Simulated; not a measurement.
# Cs2ICl4, r2SCAN: a self-consistent calculation at fixed positions

Program: an electronic-structure code (development build), plane waves with its own PAW datasets. The cell is a known structure type with other elements put in, at an estimated volume. It was generated, and needn't be a real material.

## Input

Lengths are in Å, energies in eV and positions fractional. Keys for the starting density, mixing and convergence are left out.

```yaml
crystal:
  lattice:
    - [0.0, 5.428623, 0.0]
    - [5.428623, 0.0, 0.0]
    - [2.714312, 2.714312, -8.710567]
  atoms:
    - { symbol: Cs, position: [0.357, 0.357, 0.286] }
    - { symbol: Cs, position: [0.643, 0.643, 0.714] }
    - { symbol: I, position: [0.0, 0.0, 0.0] }
    - { symbol: Cl, position: [0.149, 0.149, 0.702] }
    - { symbol: Cl, position: [0.851, 0.851, 0.298] }
    - { symbol: Cl, position: [0.5, 0.0, 0.0] }
    - { symbol: Cl, position: [0.0, 0.5, 0.0] }
kpoints:
  mp_grid: { grid: [4, 4, 2], shift: [0.5, 0.5, 0.5] }
magnetization:
  spin_polarized: false
scf:
  occupations: { method: fermi_dirac }
  lower_state_search: "off"
hamiltonian:
  pseudopotentials: { kind: paw }
  xc: r2scan
basis:
  ecutwfc: 500
```

## Result

- Free energy: -23241.9231 eV per cell, -3320.2747 eV per atom (its zero depends on the PAW datasets)
- Energy extrapolated to zero smearing: -23241.8549 eV per cell
- Valence electrons: 63
- k-points at the start of the run: 10
- Spin: not polarised

Electrons near each atom are the smooth valence density's integral over a sphere (radii in Å: Cs 1.40, I 1.40, Cl 1.28). The spheres may overlap, only waves up to 11 Å⁻¹ are summed, and the values aren't ionic charges.

| Atom | Electrons |
|---|---|
| Cs 1 | 6.67 |
| Cs 2 | 6.67 |
| I 3 | 15.01 |
| Cl 4 | 6.22 |
| Cl 5 | 6.22 |
| Cl 6 | 6.20 |
| Cl 7 | 6.20 |

Long-wave Fourier components of the smooth valence density, as its integral over the cell times exp(-iG·r), in electrons:

| h k l | d, Å | Re | Im |
|---|---|---|---|
| 0 0 1 | 8.711 | 21.4 | 0.00 |
| 0 1 0 | 5.183 | 13.2 | 0.00 |
| 0 1 1 | 5.183 | 13.2 | 0.00 |
| 1 0 0 | 5.183 | 13.2 | 0.00 |
| 1 0 1 | 5.183 | 13.2 | 0.00 |
| 0 0 2 | 4.355 | 5.26 | 0.00 |
| 0 1 2 | 3.966 | 11.3 | 0.00 |
| 0 1 -1 | 3.966 | 11.3 | 0.00 |
| 1 0 2 | 3.966 | 11.3 | 0.00 |
| 1 0 -1 | 3.966 | 11.3 | 0.00 |
| 1 -1 0 | 3.839 | 20.9 | 0.00 |
| 1 1 1 | 3.839 | 20.9 | 0.00 |
| 1 1 2 | 3.513 | -1.64 | 0.00 |
| 1 -1 1 | 3.513 | -1.64 | 0.00 |

This state isn't known to be the ground state.
